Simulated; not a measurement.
# O7ScSi2, a composed functional: a self-consistent calculation at fixed positions

Program: an electronic-structure code (development build), plane waves with its own PAW datasets. The cell is a crystal's, with a point defect. It was generated, and needn't be a real material.

## Input

Lengths are in Å, energies in eV and positions fractional. Keys for the starting density, mixing and convergence are left out.

```yaml
crystal:
  lattice:
    - [3.246951, 4.344478, 0.007917]
    - [3.307344, -4.390692, 0.094542]
    - [0.97112, 0.039191, -4.604681]
  atoms:
    - { symbol: O, position: [0.403161, 0.082722, 0.765021] }
    - { symbol: O, position: [0.924083, 0.58536, 0.221158] }
    - { symbol: O, position: [0.591257, 0.917244, 0.211389] }
    - { symbol: O, position: [0.102698, 0.407275, 0.756812] }
    - { symbol: O, position: [0.971235, 0.022087, 0.522766] }
    - { symbol: O, position: [0.387083, 0.376816, 0.287253] }
    - { symbol: O, position: [0.578829, 0.599638, 0.762358] }
    - { symbol: Sc, position: [0.305214, 0.694279, 0.006589] }
    - { symbol: Si, position: [0.236426, 0.233964, 0.601268] }
    - { symbol: Si, position: [0.776884, 0.752825, 0.430623] }
kpoints:
  mp_grid: { grid: [4, 4, 4], shift: [0.0, 0.0, 0.0] }
magnetization:
  spin_polarized: false
scf:
  occupations: { method: gaussian, width: 0.0155 }
  lower_state_search: "off"
hamiltonian:
  pseudopotentials: { kind: paw }
  xc: { exchange: { b88: 0.36, rpw86: 0.64 }, correlation: vwn5 }
total_charge: -1
basis:
  ecutwfc: 420
```

## Result

- Free energy: -7546.9211 eV per cell, -754.6921 eV per atom (its zero depends on the PAW datasets)
- Energy extrapolated to zero smearing: -7546.9203 eV per cell
- Valence electrons: 62
- k-points at the start of the run: 36
- Spin: not polarised

Electrons near each atom are the smooth valence density's integral over a sphere (radii in Å: O 0.95, Sc 1.40, Si 1.40). The spheres may overlap, only waves up to 11 Å⁻¹ are summed, and the values aren't ionic charges.

| Atom | Electrons |
|---|---|
| O 1 | 5.79 |
| O 2 | 5.76 |
| O 3 | 5.61 |
| O 4 | 5.85 |
| O 5 | 5.90 |
| O 6 | 5.78 |
| O 7 | 5.73 |
| Sc 8 | 9.96 |
| Si 9 | 7.70 |
| Si 10 | 5.45 |

Long-wave Fourier components of the smooth valence density, as its integral over the cell times exp(-iG·r), in electrons:

| h k l | d, Å | Re | Im |
|---|---|---|---|
| 0 1 0 | 5.224 | -5.48 | 6.31 |
| 1 0 0 | 5.137 | -5.84 | -8.94 |
| 0 0 1 | 4.619 | 1.61 | 1.14 |
| 1 -1 0 | 4.367 | 3.85 | 7.24 |
| 1 0 1 | 3.755 | -1.28 | -6.58 |
| 0 1 1 | 3.736 | -0.85 | 9.77 |
| 0 1 -1 | 3.237 | -11.2 | 7.94 |
| 1 1 0 | 3.217 | -7.22 | 1.10 |
| 1 -1 1 | 3.205 | -14.4 | 5.14 |
| 1 0 -1 | 3.184 | -12.6 | -5.17 |
| 1 -1 -1 | 3.142 | -11.9 | 0.97 |
| 1 1 1 | 2.914 | 9.81 | 0.08 |
| 1 -2 0 | 2.670 | 2.53 | 4.95 |
| 2 -1 0 | 2.635 | 1.47 | 3.46 |

This state isn't known to be the ground state.
